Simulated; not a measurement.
# Ti4Se4, PBE +U with spin-orbit coupling: a self-consistent calculation at fixed positions

Program: an electronic-structure code (development build), plane waves with its own PAW datasets. The cell is a known structure type with other elements put in, at an estimated volume. It was generated, and needn't be a real material.

## Input

Lengths are in Å, energies in eV and positions fractional. Keys for the starting density, mixing and convergence are left out.

```yaml
crystal:
  lattice:
    - [1.806767, 3.129411, 0.0]
    - [-1.806767, 3.129411, 0.0]
    - [0.0, 0.0, 15.62337]
  atoms:
    - { symbol: Ti, position: [0.33333, 0.33334, 0.17], spin: 1, spin_axis: [0.5, 0.86603, 0.0] }
    - { symbol: Ti, position: [0.66666, 0.66667, 0.67], spin: 1, spin_axis: [0.5, 0.86603, 0.0] }
    - { symbol: Ti, position: [0.33333, 0.33334, 0.33], spin: 1, spin_axis: [0.5, 0.86603, 0.0] }
    - { symbol: Ti, position: [0.66667, 0.66667, 0.83], spin: 1, spin_axis: [0.5, 0.86603, 0.0] }
    - { symbol: Se, position: [0.33333, 0.33334, 0.6] }
    - { symbol: Se, position: [0.66666, 0.66667, 0.1] }
    - { symbol: Se, position: [0.33333, 0.33334, 0.9] }
    - { symbol: Se, position: [0.66667, 0.66667, 0.4] }
kpoints:
  mp_grid: { grid: [6, 6, 2], shift: [0.0, 0.0, 0.5] }
magnetization:
  noncollinear: true
  spin_orbit: true
scf:
  occupations: { method: fermi_dirac }
hamiltonian:
  pseudopotentials: { kind: paw_fr }
  xc: pbe
  hubbard:
    projectors: all-electron-ortho-atomic
    sites: [{ species: Ti, l: d, u_eff: 3.14 }]
basis:
  ecutwfc: 420
```

## Result

- Free energy: -31867.5425 eV per cell, -3983.4428 eV per atom (its zero depends on the PAW datasets)
- Energy extrapolated to zero smearing: -31867.4711 eV per cell
- Valence electrons: 112
- k-points at the start of the run: 36
- Spin: spinor wavefunctions
- Total spin moment of the cell: about (-0.2, 0.1, 0.6) μB

Electrons near each atom are the smooth valence density's integral over a sphere (radii in Å: Ti 1.40, Se 1.40). The spheres may overlap, only waves up to 11 Å⁻¹ are summed, and the values aren't ionic charges. The spin moments are the program's own, under a smooth weight round each atom that overlaps its neighbours', so an atom can show some of a neighbour's spin and they needn't add up to the total.

| Atom | Electrons | Spin moment (x, y, z), μB |
|---|---|---|
| Ti 1 | 11.19 | 0.37, 0.69, 0.09 |
| Ti 2 | 11.19 | -0.43, -0.65, 0.12 |
| Ti 3 | 11.19 | -0.43, -0.65, 0.12 |
| Ti 4 | 11.19 | 0.37, 0.69, 0.09 |
| Se 5 | 15.38 | 0.02, 0.03, 0.00 |
| Se 6 | 15.38 | -0.02, -0.03, 0.00 |
| Se 7 | 15.38 | -0.02, -0.03, 0.00 |
| Se 8 | 15.38 | 0.02, 0.03, 0.00 |

Eigenvalues of the Hubbard occupation matrices (spin and orbital together):

- Ti 1 3d: 0.10 0.10 0.14 0.14 0.15 0.26 0.27 0.44 0.44 0.83
- Ti 2 3d: 0.10 0.10 0.14 0.14 0.15 0.26 0.27 0.44 0.44 0.83
- Ti 3 3d: 0.10 0.10 0.14 0.14 0.15 0.26 0.27 0.44 0.44 0.83
- Ti 4 3d: 0.10 0.10 0.14 0.14 0.15 0.26 0.27 0.44 0.44 0.83

Long-wave Fourier components of the smooth valence density, as its integral over the cell times exp(-iG·r), in electrons:

| h k l | d, Å | Re | Im |
|---|---|---|---|
| 0 0 2 | 7.812 | -4.88 | 0.00 |
| 0 0 4 | 3.906 | -55.4 | 0.00 |
| 0 1 0 | 3.129 | -37.6 | 0.00 |
| 1 0 0 | 3.129 | -37.6 | 0.00 |
| 1 1 0 | 3.129 | -37.6 | 0.00 |
| 0 1 1 | 3.068 | 0.03 | 0.00 |
| 0 1 -1 | 3.068 | -0.03 | 0.00 |
| 1 0 1 | 3.068 | 0.03 | 0.00 |
| 1 0 -1 | 3.068 | -0.03 | 0.00 |
| 1 1 1 | 3.068 | -0.03 | 0.00 |
| 1 1 -1 | 3.068 | 0.03 | 0.00 |
| 0 1 2 | 2.905 | 1.03 | 0.00 |
| 0 1 -2 | 2.905 | 1.03 | 0.00 |
| 1 0 2 | 2.905 | 1.03 | 0.00 |

This state isn't known to be the ground state.
